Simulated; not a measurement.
# Mg3Au3Tm3, a composed functional: a self-consistent calculation at fixed positions

Program: an electronic-structure code (development build), plane waves with its own PAW datasets. The cell is a known structure type with other elements put in, at an estimated volume. It was generated, and needn't be a real material.

## Input

Lengths are in Å, energies in eV and positions fractional. Keys for the starting density, mixing and convergence are left out.

```yaml
crystal:
  lattice:
    - [3.675763, 6.366609, 0.0]
    - [-3.675763, 6.366609, 0.0]
    - [0.0, 0.0, 4.0117]
  atoms:
    - { symbol: Mg, position: [0.754, 0.246, 0.5] }
    - { symbol: Mg, position: [0.246, 0.0, 0.5] }
    - { symbol: Mg, position: [0.0, 0.754, 0.5] }
    - { symbol: Au, position: [0.0, 0.0, 0.0] }
    - { symbol: Au, position: [0.3333, 0.3334, 0.5] }
    - { symbol: Au, position: [0.6667, 0.6666, 0.5] }
    - { symbol: Tm, position: [0.4125, 0.5875, 0.0] }
    - { symbol: Tm, position: [0.5875, 0.0, 0.0] }
    - { symbol: Tm, position: [0.0, 0.4125, 0.0] }
kpoints:
  mp_grid: { grid: [3, 3, 5], shift: [0.0, 0.0, 0.0] }
magnetization:
  spin_polarized: false
scf:
  occupations: { method: fermi_dirac }
  lower_state_search: "off"
hamiltonian:
  pseudopotentials: { kind: paw }
  xc: { exchange: slater, correlation: lyp }
basis:
  ecutwfc: 420
```

## Result

- Free energy: -81724.5345 eV per cell, -9080.5038 eV per atom (its zero depends on the PAW datasets)
- Energy extrapolated to zero smearing: -81723.9715 eV per cell
- Valence electrons: 156
- k-points at the start of the run: 12
- Spin: not polarised

Electrons near each atom are the smooth valence density's integral over a sphere (radii in Å: Mg 1.40, Au 1.40, Tm 1.40). The spheres may overlap, only waves up to 11 Å⁻¹ are summed, and the values aren't ionic charges.

| Atom | Electrons |
|---|---|
| Mg 1 | 9.17 |
| Mg 2 | 9.17 |
| Mg 3 | 9.17 |
| Au 4 | 18.03 |
| Au 5 | 17.93 |
| Au 6 | 17.93 |
| Tm 7 | 20.92 |
| Tm 8 | 20.92 |
| Tm 9 | 20.92 |

Long-wave Fourier components of the smooth valence density, as its integral over the cell times exp(-iG·r), in electrons:

| h k l | d, Å | Re | Im |
|---|---|---|---|
| 1 0 0 | 6.367 | -5.11 | 0.00 |
| 1 1 0 | 6.367 | -5.11 | 0.00 |
| 0 1 0 | 6.367 | -5.13 | 0.00 |
| 0 0 1 | 4.012 | 16.1 | 0.00 |
| 2 1 0 | 3.676 | 11.7 | -18.7 |
| 1 -1 0 | 3.676 | 11.7 | 18.7 |
| 1 2 0 | 3.676 | 11.7 | 18.7 |
| 1 1 1 | 3.394 | 6.10 | 0.00 |
| 1 1 -1 | 3.394 | 6.10 | 0.00 |
| 1 0 1 | 3.394 | 6.10 | 0.00 |
| 1 0 -1 | 3.394 | 6.10 | 0.00 |
| 0 1 1 | 3.394 | 6.11 | 0.00 |
| 0 1 -1 | 3.394 | 6.11 | 0.00 |
| 2 0 0 | 3.183 | 23.8 | 0.00 |

This state isn't known to be the ground state.
